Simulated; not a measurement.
# Zn2SrRu2, a composed functional: a self-consistent calculation at fixed positions

Program: an electronic-structure code (development build), plane waves with its own PAW datasets. The cell is a known structure type with other elements put in, at an estimated volume. It was generated, and needn't be a real material.

## Input

Lengths are in Å, energies in eV and positions fractional. Keys for the starting density, mixing and convergence are left out.

```yaml
crystal:
  lattice:
    - [0.0, 3.921328, 0.0]
    - [3.921328, 0.0, 0.0]
    - [1.960664, 1.960664, -5.413338]
  atoms:
    - { symbol: Zn, position: [0.375, 0.375, 0.25] }
    - { symbol: Zn, position: [0.625, 0.625, 0.75] }
    - { symbol: Sr, position: [0.0, 0.0, 0.0] }
    - { symbol: Ru, position: [0.75, 0.25, 0.5] }
    - { symbol: Ru, position: [0.25, 0.75, 0.5] }
kpoints:
  mp_grid: { grid: [3, 3, 2], shift: [0, 0, 0] }
magnetization:
  spin_polarized: false
scf:
  occupations: { method: fermi_dirac }
hamiltonian:
  pseudopotentials: { kind: paw }
  xc:
    exchange: hjs_pbesol
    correlation: pbesol
    exx: { coeff: 0.235, omega: 0.248 }
basis:
  ecutwfc: 420
```

## Result

The hybrid ran on the mesh above. Its free energy and density were then corrected to a 5×5×4 mesh, by adding the change that a PBEsol run showed between the two meshes.

- Free energy: -21756.5820 eV per cell, -4351.3164 eV per atom (its zero depends on the PAW datasets)
- Valence electrons: 66
- k-points at the start of the run: 8
- Spin: not polarised

Electrons near each atom are the smooth valence density's integral over a sphere (radii in Å: Zn 1.40, Sr 1.40, Ru 1.40). The spheres may overlap, only waves up to 11 Å⁻¹ are summed, and the values aren't ionic charges.

| Atom | Electrons |
|---|---|
| Zn 1 | 11.99 |
| Zn 2 | 11.99 |
| Sr 3 | 8.16 |
| Ru 4 | 15.37 |
| Ru 5 | 15.37 |

Long-wave Fourier components of the smooth valence density, as its integral over the cell times exp(-iG·r), in electrons:

| h k l | d, Å | Re | Im |
|---|---|---|---|
| 0 0 1 | 5.413 | -19.7 | 0.00 |
| 0 1 0 | 3.687 | -7.47 | 0.00 |
| 0 1 1 | 3.687 | -7.47 | 0.00 |
| 1 0 0 | 3.687 | -7.47 | 0.00 |
| 1 0 1 | 3.687 | -7.47 | 0.00 |
| 1 1 1 | 2.773 | 2.45 | 0.00 |
| 1 -1 0 | 2.773 | 2.43 | 0.00 |
| 0 0 2 | 2.707 | 5.36 | 0.00 |
| 0 1 2 | 2.655 | 15.0 | 0.00 |
| 0 1 -1 | 2.655 | 15.0 | 0.00 |
| 1 0 2 | 2.655 | 15.0 | 0.00 |
| 1 0 -1 | 2.655 | 15.0 | 0.00 |
| 1 1 0 | 2.468 | 19.2 | 0.00 |
| 1 1 2 | 2.468 | 19.2 | 0.00 |

This state isn't known to be the ground state.
